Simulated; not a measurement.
# Ge2SO3CH6, a composed functional: a self-consistent calculation at fixed positions

Program: an electronic-structure code (development build), plane waves with its own PAW datasets. The system is an isolated atom, molecule or cluster in a periodic box.

## Input

Lengths are in Å, energies in eV and positions fractional. Keys for the starting density, mixing and convergence are left out.

```yaml
crystal:
  lattice:
    - [14.010428, 0.0, 0.0]
    - [0.0, 12.862988, 0.0]
    - [0.0, 0.0, 13.352084]
  atoms:
    - { symbol: Ge, position: [0.394269488, 0.540405889, 0.485565946] }
    - { symbol: S, position: [0.45007505, 0.59483631, 0.334055466] }
    - { symbol: O, position: [0.55330612, 0.51808343, 0.336777405] }
    - { symbol: C, position: [0.613161803, 0.551257322, 0.412512281] }
    - { symbol: O, position: [0.630742797, 0.469575157, 0.484729176] }
    - { symbol: Ge, position: [0.528706349, 0.459493366, 0.571070297] }
    - { symbol: O, position: [0.352672115, 0.653242579, 0.559640235] }
    - { symbol: H, position: [0.318358347, 0.460268818, 0.469790791] }
    - { symbol: H, position: [0.681641653, 0.569181987, 0.3770394] }
    - { symbol: H, position: [0.590773, 0.620976092, 0.450051645] }
    - { symbol: H, position: [0.548108003, 0.520123785, 0.665944534] }
    - { symbol: H, position: [0.504285404, 0.346757421, 0.590817705] }
    - { symbol: H, position: [0.329519673, 0.625124994, 0.621355276] }
kpoints:
  mp_grid: { grid: [1, 1, 1], shift: [0.0, 0.0, 0.0] }
magnetization:
  spin_polarized: false
scf:
  occupations: { method: fermi_dirac }
  lower_state_search: "off"
hamiltonian:
  pseudopotentials: { kind: paw }
  xc: { exchange: r2scan, correlation: pbe }
basis:
  ecutwfc: 500
```

## Result

- Free energy: -11560.8374 eV per cell, -889.2952 eV per atom (its zero depends on the PAW datasets)
- Energy extrapolated to zero smearing: -11560.8374 eV per cell
- Valence electrons: 62
- k-points at the start of the run: 1
- Spin: not polarised

Electrons near each atom are the smooth valence density's integral over a sphere (radii in Å: Ge 1.40, S 1.32, O 0.95, C 1.06, H 0.66). The spheres may overlap, only waves up to 11 Å⁻¹ are summed, and the values aren't ionic charges.

| Atom | Electrons |
|---|---|
| Ge 1 | 13.55 |
| S 2 | 5.52 |
| O 3 | 5.89 |
| C 4 | 5.00 |
| O 5 | 5.85 |
| Ge 6 | 13.65 |
| O 7 | 5.87 |
| H 8 | 0.72 |
| H 9 | 0.90 |
| H 10 | 0.93 |
| H 11 | 0.71 |
| H 12 | 0.70 |
| H 13 | 1.09 |

Long-wave Fourier components of the smooth valence density, as its integral over the cell times exp(-iG·r), in electrons:

| h k l | d, Å | Re | Im |
|---|---|---|---|
| 1 0 0 | 14.010 | -49.9 | -3.61 |
| 0 0 1 | 13.352 | -51.2 | -5.06 |
| 0 1 0 | 12.863 | -54.5 | 9.67 |
| 1 0 1 | 9.666 | 43.1 | 8.25 |
| 1 0 -1 | 9.666 | 37.8 | -0.17 |
| 1 1 0 | 9.475 | 51.3 | -5.11 |
| 1 -1 0 | 9.475 | 37.2 | 7.35 |
| 0 1 1 | 9.264 | 49.0 | -1.93 |
| 0 1 -1 | 9.264 | 41.1 | -12.4 |
| 1 1 1 | 7.727 | -48.4 | 0.18 |
| 1 1 -1 | 7.727 | -36.2 | 4.53 |
| 1 -1 1 | 7.727 | -27.3 | -12.1 |
| 1 -1 -1 | 7.727 | -32.1 | -0.17 |
| 2 0 0 | 7.005 | 22.6 | 3.01 |

This state isn't known to be the ground state.
